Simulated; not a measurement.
# Cs4Si2P4, a composed functional: a self-consistent calculation at fixed positions

Program: an electronic-structure code (development build), plane waves with its own PAW datasets. The cell is strained, with displaced atoms. It was generated, and needn't be a real material.

## Input

Lengths are in Å, energies in eV and positions fractional. Keys for the starting density, mixing and convergence are left out.

```yaml
crystal:
  lattice:
    - [0.058946, -0.064678, 6.054423]
    - [7.005852, -3.988274, 3.133357]
    - [6.903129, 3.905395, -2.998959]
  atoms:
    - { symbol: Cs, position: [0.3343, 0.017325, 0.684587] }
    - { symbol: Cs, position: [0.66168, 0.978424, 0.334472] }
    - { symbol: Cs, position: [0.153269, 0.706164, 0.015514] }
    - { symbol: Cs, position: [0.824319, 0.324848, 0.976012] }
    - { symbol: Si, position: [0.255634, 0.493542, 0.503077] }
    - { symbol: Si, position: [0.748554, 0.506305, 0.499606] }
    - { symbol: P, position: [0.355793, 0.729997, 0.428734] }
    - { symbol: P, position: [0.642796, 0.258526, 0.565895] }
    - { symbol: P, position: [0.17165, 0.428263, 0.742099] }
    - { symbol: P, position: [0.848183, 0.586235, 0.241239] }
kpoints:
  mp_grid: { grid: [4, 3, 3], shift: [0.0, 0.0, 0.0] }
magnetization:
  spin_polarized: false
scf:
  occupations: { method: fermi_dirac }
  lower_state_search: "off"
hamiltonian:
  pseudopotentials: { kind: paw }
  xc: { exchange: slater, correlation: pbe }
basis:
  ecutwfc: 420
```

## Result

- Free energy: -25802.2157 eV per cell, -2580.2216 eV per atom (its zero depends on the PAW datasets)
- Energy extrapolated to zero smearing: -25802.2140 eV per cell
- Valence electrons: 64
- k-points at the start of the run: 19
- Spin: not polarised

Electrons near each atom are the smooth valence density's integral over a sphere (radii in Å: Cs 1.40, Si 1.40, P 1.39). The spheres may overlap, only waves up to 11 Å⁻¹ are summed, and the values aren't ionic charges.

| Atom | Electrons |
|---|---|
| Cs 1 | 6.66 |
| Cs 2 | 6.66 |
| Cs 3 | 6.67 |
| Cs 4 | 6.67 |
| Si 5 | 3.81 |
| Si 6 | 3.58 |
| P 7 | 4.63 |
| P 8 | 4.53 |
| P 9 | 4.55 |
| P 10 | 4.44 |

Long-wave Fourier components of the smooth valence density, as its integral over the cell times exp(-iG·r), in electrons:

| h k l | d, Å | Re | Im |
|---|---|---|---|
| 0 1 1 | 6.953 | 6.29 | 0.71 |
| 0 1 0 | 6.854 | -5.61 | 1.00 |
| 0 0 1 | 6.788 | -6.31 | 0.67 |
| 1 1 0 | 5.589 | -0.34 | 0.58 |
| 1 0 -1 | 5.511 | 1.53 | 0.51 |
| 1 1 -1 | 4.836 | 0.84 | -1.38 |
| 1 0 0 | 4.741 | -0.84 | 0.11 |
| 1 2 0 | 4.013 | -6.71 | 0.16 |
| 0 2 1 | 4.008 | -13.2 | 1.99 |
| 0 1 2 | 3.969 | -10.5 | 0.79 |
| 1 1 1 | 3.932 | 6.86 | -0.44 |
| 1 0 -2 | 3.929 | 6.70 | 1.98 |
| 0 1 -1 | 3.914 | -10.4 | 0.40 |
| 1 -1 -1 | 3.902 | -6.68 | -2.06 |

This state isn't known to be the ground state.
